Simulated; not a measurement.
# TlCsN3S6, a composed functional: a self-consistent calculation at fixed positions

Program: an electronic-structure code (development build), plane waves with its own PAW datasets. The cell is a known structure type with other elements put in, then strained and with its atoms displaced. It was generated, and needn't be a real material.

## Input

Lengths are in Å, energies in eV and positions fractional. Keys for the starting density, mixing and convergence are left out.

```yaml
crystal:
  lattice:
    - [6.635622, -0.189178, 0.022675]
    - [-0.189178, 6.568469, -0.028418]
    - [0.022675, -0.028418, 6.824064]
  atoms:
    - { symbol: Tl, position: [0.005996, 0.996663, 0.99739] }
    - { symbol: Cs, position: [0.497652, 0.495607, 0.499902] }
    - { symbol: "N", position: [0.000649, 0.501469, 0.500512] }
    - { symbol: "N", position: [0.497679, 0.004208, 0.498098] }
    - { symbol: "N", position: [0.499643, 0.492821, 0.00265] }
    - { symbol: S, position: [0.006876, 0.2326, 0.500248] }
    - { symbol: S, position: [0.001036, 0.762669, 0.495463] }
    - { symbol: S, position: [0.50181, 0.996238, 0.235185] }
    - { symbol: S, position: [0.499552, 0.994314, 0.757623] }
    - { symbol: S, position: [0.235059, 0.495507, 0.001361] }
    - { symbol: S, position: [0.758723, 0.498201, 0.001494] }
kpoints:
  mp_grid: { grid: [3, 3, 3], shift: [0.0, 0.5, 0.5] }
magnetization:
  spin_polarized: false
scf:
  occupations: { method: fermi_dirac }
  lower_state_search: "off"
hamiltonian:
  pseudopotentials: { kind: paw }
  xc:
    exchange: { pbe: { weight: 1.0, kappa: 1.155, mu: 0.2688 } }
    correlation: { pbe: { weight: 1.0, beta: 0.0831 } }
basis:
  ecutwfc: 420
```

## Result

- Free energy: -23879.2178 eV per cell, -2170.8380 eV per atom (its zero depends on the PAW datasets)
- Energy extrapolated to zero smearing: -23878.9574 eV per cell
- Valence electrons: 73
- k-points at the start of the run: 14
- Spin: not polarised

Electrons near each atom are the smooth valence density's integral over a sphere (radii in Å: Tl 1.40, Cs 1.40, N 1.02, S 1.32). The spheres may overlap, only waves up to 11 Å⁻¹ are summed, and the values aren't ionic charges.

| Atom | Electrons |
|---|---|
| Tl 1 | 11.08 |
| Cs 2 | 6.72 |
| N 3 | 4.83 |
| N 4 | 4.75 |
| N 5 | 4.83 |
| S 6 | 5.27 |
| S 7 | 5.37 |
| S 8 | 5.23 |
| S 9 | 5.26 |
| S 10 | 5.29 |
| S 11 | 5.36 |

Long-wave Fourier components of the smooth valence density, as its integral over the cell times exp(-iG·r), in electrons:

| h k l | d, Å | Re | Im |
|---|---|---|---|
| 0 0 1 | 6.824 | 0.21 | -0.15 |
| 1 0 0 | 6.627 | 0.26 | -0.82 |
| 0 1 0 | 6.560 | 0.53 | -0.15 |
| 1 -1 0 | 4.802 | 2.98 | -0.76 |
| 1 0 1 | 4.769 | 2.72 | 0.18 |
| 0 1 -1 | 4.749 | 2.32 | -0.14 |
| 1 0 -1 | 4.739 | 2.57 | -0.17 |
| 0 1 1 | 4.710 | 2.44 | 0.34 |
| 1 1 0 | 4.534 | 2.39 | 0.14 |
| 1 -1 1 | 3.947 | 14.0 | -0.29 |
| 1 -1 -1 | 3.907 | 14.2 | -0.47 |
| 1 1 -1 | 3.779 | 13.9 | -0.35 |
| 1 1 1 | 3.774 | 14.3 | -0.17 |
| 0 0 2 | 3.412 | 28.0 | -0.03 |

This state isn't known to be the ground state.
